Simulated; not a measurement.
# Ni2S2Tl, a composed functional: a self-consistent calculation at fixed positions

Program: an electronic-structure code (development build), plane waves with its own PAW datasets. The cell is a known structure type with other elements put in, then strained and with its atoms displaced. It was generated, and needn't be a real material.

## Input

Lengths are in Å, energies in eV and positions fractional. Keys for the starting density, mixing and convergence are left out.

```yaml
crystal:
  lattice:
    - [0.008142, 3.804515, 0.004899]
    - [3.809734, 0.008142, 0.001039]
    - [1.907135, 1.897832, -6.575883]
  atoms:
    - { symbol: Ni, position: [0.714227, 0.243139, 0.511983] }
    - { symbol: Ni, position: [0.228285, 0.698009, 0.499719] }
    - { symbol: S, position: [0.371562, 0.350825, 0.298096] }
    - { symbol: S, position: [0.636503, 0.670896, 0.691056] }
    - { symbol: Tl, position: [0.021971, 0.999575, 0.963105] }
kpoints:
  mp_grid: { grid: [3, 3, 2], shift: [0, 0, 0] }
magnetization:
  spin_polarized: false
scf:
  occupations: { method: fermi_dirac }
hamiltonian:
  pseudopotentials: { kind: paw }
  xc: { exchange: pbe, correlation: pbe, exx: { coeff: 0.172 } }
basis:
  ecutwfc: 420
```

## Result

The hybrid ran on the mesh above. Its free energy and density were then corrected to a 5×5×3 mesh, by adding the change that a PBE run showed between the two meshes.

- Free energy: -24927.3216 eV per cell, -4985.4643 eV per atom (its zero depends on the PAW datasets)
- Valence electrons: 61
- k-points at the start of the run: 10
- Spin: not polarised

Electrons near each atom are the smooth valence density's integral over a sphere (radii in Å: Ni 1.38, S 1.32, Tl 1.40). The spheres may overlap, only waves up to 11 Å⁻¹ are summed, and the values aren't ionic charges.

| Atom | Electrons |
|---|---|
| Ni 1 | 17.96 |
| Ni 2 | 17.92 |
| S 3 | 5.39 |
| S 4 | 5.49 |
| Tl 5 | 11.13 |

Long-wave Fourier components of the smooth valence density, as its integral over the cell times exp(-iG·r), in electrons:

| h k l | d, Å | Re | Im |
|---|---|---|---|
| 0 0 1 | 6.579 | -26.2 | 3.65 |
| 0 1 0 | 3.660 | 0.47 | -0.51 |
| 0 1 1 | 3.659 | 9.04 | 2.84 |
| 1 0 0 | 3.657 | 2.26 | -1.27 |
| 1 0 1 | 3.652 | 5.13 | 0.77 |
| 0 0 2 | 3.289 | 30.3 | 0.97 |
| 1 0 -1 | 2.878 | 12.7 | -2.14 |
| 0 1 -1 | 2.877 | 13.8 | -1.35 |
| 0 1 2 | 2.875 | 4.59 | 2.30 |
| 1 0 2 | 2.870 | 11.8 | 2.39 |
| 1 1 1 | 2.698 | -13.9 | -7.97 |
| 1 -1 0 | 2.686 | -15.2 | -0.55 |
| 1 1 0 | 2.498 | 27.5 | 8.16 |
| 1 1 2 | 2.494 | 27.1 | 8.87 |

This state isn't known to be the ground state.
